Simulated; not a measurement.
# PtCs2Cl6, a composed functional: a self-consistent calculation at fixed positions

Program: an electronic-structure code (development build), plane waves with its own PAW datasets. The cell is strained, with displaced atoms. It was generated, and needn't be a real material.

## Input

Lengths are in Å, energies in eV and positions fractional. Keys for the starting density, mixing and convergence are left out.

```yaml
crystal:
  lattice:
    - [0.005766, 5.084972, 5.07958]
    - [5.085938, 0.007225, 5.078121]
    - [5.08872, 5.086295, 0.004443]
  atoms:
    - { symbol: Pt, position: [0.972937, 0.983027, 0.019028] }
    - { symbol: Cs, position: [0.281282, 0.267706, 0.219455] }
    - { symbol: Cs, position: [0.694668, 0.7902, 0.783925] }
    - { symbol: Cl, position: [0.714691, 0.230978, 0.274698] }
    - { symbol: Cl, position: [0.215613, 0.795334, 0.220227] }
    - { symbol: Cl, position: [0.236807, 0.708049, 0.818983] }
    - { symbol: Cl, position: [0.770086, 0.191545, 0.757743] }
    - { symbol: Cl, position: [0.28122, 0.219985, 0.777315] }
    - { symbol: Cl, position: [0.799411, 0.746759, 0.204096] }
kpoints:
  mp_grid: { grid: [2, 2, 2], shift: [0, 0, 0] }
magnetization:
  spin_polarized: false
scf:
  occupations: { method: fermi_dirac }
hamiltonian:
  pseudopotentials: { kind: paw }
  xc: { preset: r2scan0, exx: 0.227 }
basis:
  ecutwfc: 500
```

## Result

The hybrid ran on the mesh above. Its free energy and density were then corrected to a 3×3×3 mesh, by adding the change that an r2SCAN run showed between the two meshes.

- Free energy: -30417.2700 eV per cell, -3379.6967 eV per atom (its zero depends on the PAW datasets)
- Valence electrons: 78
- k-points at the start of the run: 8
- Spin: not polarised

Electrons near each atom are the smooth valence density's integral over a sphere (radii in Å: Pt 1.40, Cs 1.40, Cl 1.28). The spheres may overlap, only waves up to 11 Å⁻¹ are summed, and the values aren't ionic charges.

| Atom | Electrons |
|---|---|
| Pt 1 | 17.05 |
| Cs 2 | 6.71 |
| Cs 3 | 6.72 |
| Cl 4 | 6.15 |
| Cl 5 | 6.28 |
| Cl 6 | 6.19 |
| Cl 7 | 6.24 |
| Cl 8 | 6.18 |
| Cl 9 | 6.45 |

Long-wave Fourier components of the smooth valence density, as the integral over the cell of the density times exp(-iG·r), in electrons:

| h k l | d, Å | Re | Im |
|---|---|---|---|
| 1 1 1 | 5.874 | 15.3 | 2.35 |
| 0 0 1 | 5.867 | 23.5 | -1.96 |
| 1 0 0 | 5.865 | 13.5 | 2.03 |
| 0 1 0 | 5.863 | 20.1 | 1.43 |
| 0 1 1 | 5.084 | 14.0 | 6.06 |
| 1 0 1 | 5.082 | 13.7 | -4.87 |
| 1 1 0 | 5.077 | 13.0 | 11.6 |
| 1 1 2 | 3.597 | 11.8 | -0.78 |
| 2 1 1 | 3.594 | 10.9 | 6.58 |
| 1 2 1 | 3.594 | 10.3 | 0.27 |
| 1 0 -1 | 3.591 | 11.8 | 2.78 |
| 1 -1 0 | 3.591 | 11.5 | 0.02 |
| 0 1 -1 | 3.590 | 11.2 | 5.15 |
| 1 2 2 | 3.068 | 7.59 | 0.62 |

This state isn't known to be the ground state.
